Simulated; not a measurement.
# Ag6Se4Rb2, PBE: a self-consistent calculation at fixed positions

Program: an electronic-structure code (development build), plane waves with its own PAW datasets. The cell is a slab in vacuum. It was generated, and needn't be a real material.

## Input

Lengths are in Å, energies in eV and positions fractional. Keys for the starting density, mixing and convergence are left out.

```yaml
crystal:
  lattice:
    - [4.431988, 0.0, 0.0]
    - [-0.273746, -9.103435, 0.0]
    - [0.0, 0.0, 25.44924113]
  atoms:
    - { symbol: Ag, position: [0.546896, 0.914362, 0.59030529] }
    - { symbol: Ag, position: [0.596661, 0.634159, 0.51850941] }
    - { symbol: Se, position: [0.088519, 0.081385, 0.56077743] }
    - { symbol: Se, position: [0.081332, 0.476755, 0.5435079] }
    - { symbol: Ag, position: [0.041207, 0.72056, 0.61827193] }
    - { symbol: Ag, position: [0.090022, 0.857592, 0.5006052] }
    - { symbol: Ag, position: [0.65601, 0.597491, 0.35600028] }
    - { symbol: Ag, position: [0.130556, 0.553691, 0.43514738] }
    - { symbol: Se, position: [0.140219, 0.324707, 0.37206159] }
    - { symbol: Se, position: [0.607868, 0.799532, 0.42976061] }
    - { symbol: Rb, position: [0.516086, 0.331551, 0.64399972] }
    - { symbol: Rb, position: [0.613643, 0.208562, 0.47613949] }
kpoints:
  mp_grid: { grid: [4, 2, 1], shift: [0.5, 0.5, 0.0] }
magnetization:
  spin_polarized: false
scf:
  occupations: { method: fermi_dirac }
hamiltonian:
  pseudopotentials: { kind: paw }
  xc: pbe
basis:
  ecutwfc: 420
efield:
  axis: 3
  dipole_correction: true
```

## Result

- Free energy: -73955.1607 eV per cell, -6162.9301 eV per atom (its zero depends on the PAW datasets)
- Energy extrapolated to zero smearing: -73955.0497 eV per cell
- Valence electrons: 196
- k-points at the start of the run: 4
- Spin: not polarised

Electrons near each atom are the smooth valence density's integral over a sphere (radii in Å: Ag 1.40, Se 1.40, Rb 1.40). The spheres may overlap, only waves up to 11 Å⁻¹ are summed, and the values aren't ionic charges.

| Atom | Electrons |
|---|---|
| Ag 1 | 17.91 |
| Ag 2 | 17.98 |
| Se 3 | 14.95 |
| Se 4 | 14.89 |
| Ag 5 | 17.85 |
| Ag 6 | 17.95 |
| Ag 7 | 17.82 |
| Ag 8 | 17.93 |
| Se 9 | 14.73 |
| Se 10 | 14.86 |
| Rb 11 | 7.43 |
| Rb 12 | 7.47 |

Long-wave Fourier components of the smooth valence density, as its integral over the cell times exp(-iG·r), in electrons:

| h k l | d, Å | Re | Im |
|---|---|---|---|
| 0 0 1 | 25.449 | -166 | 0.38 |
| 0 0 2 | 12.725 | 94.4 | -5.18 |
| 0 1 0 | 9.103 | -26.1 | 47.4 |
| 0 1 1 | 8.572 | 13.5 | -19.2 |
| 0 1 -1 | 8.572 | 22.0 | -66.1 |
| 0 0 3 | 8.483 | -20.2 | 14.1 |
| 0 1 2 | 7.404 | 6.86 | -4.11 |
| 0 1 -2 | 7.404 | -6.23 | 64.5 |
| 0 0 4 | 6.362 | -22.4 | -21.7 |
| 0 1 3 | 6.206 | -17.9 | 13.2 |
| 0 1 -3 | 6.206 | -8.76 | -43.0 |
| 0 1 4 | 5.215 | 8.44 | -8.42 |
| 0 1 -4 | 5.215 | 13.9 | 12.8 |
| 0 0 5 | 5.090 | 25.3 | 22.0 |

This state isn't known to be the ground state.
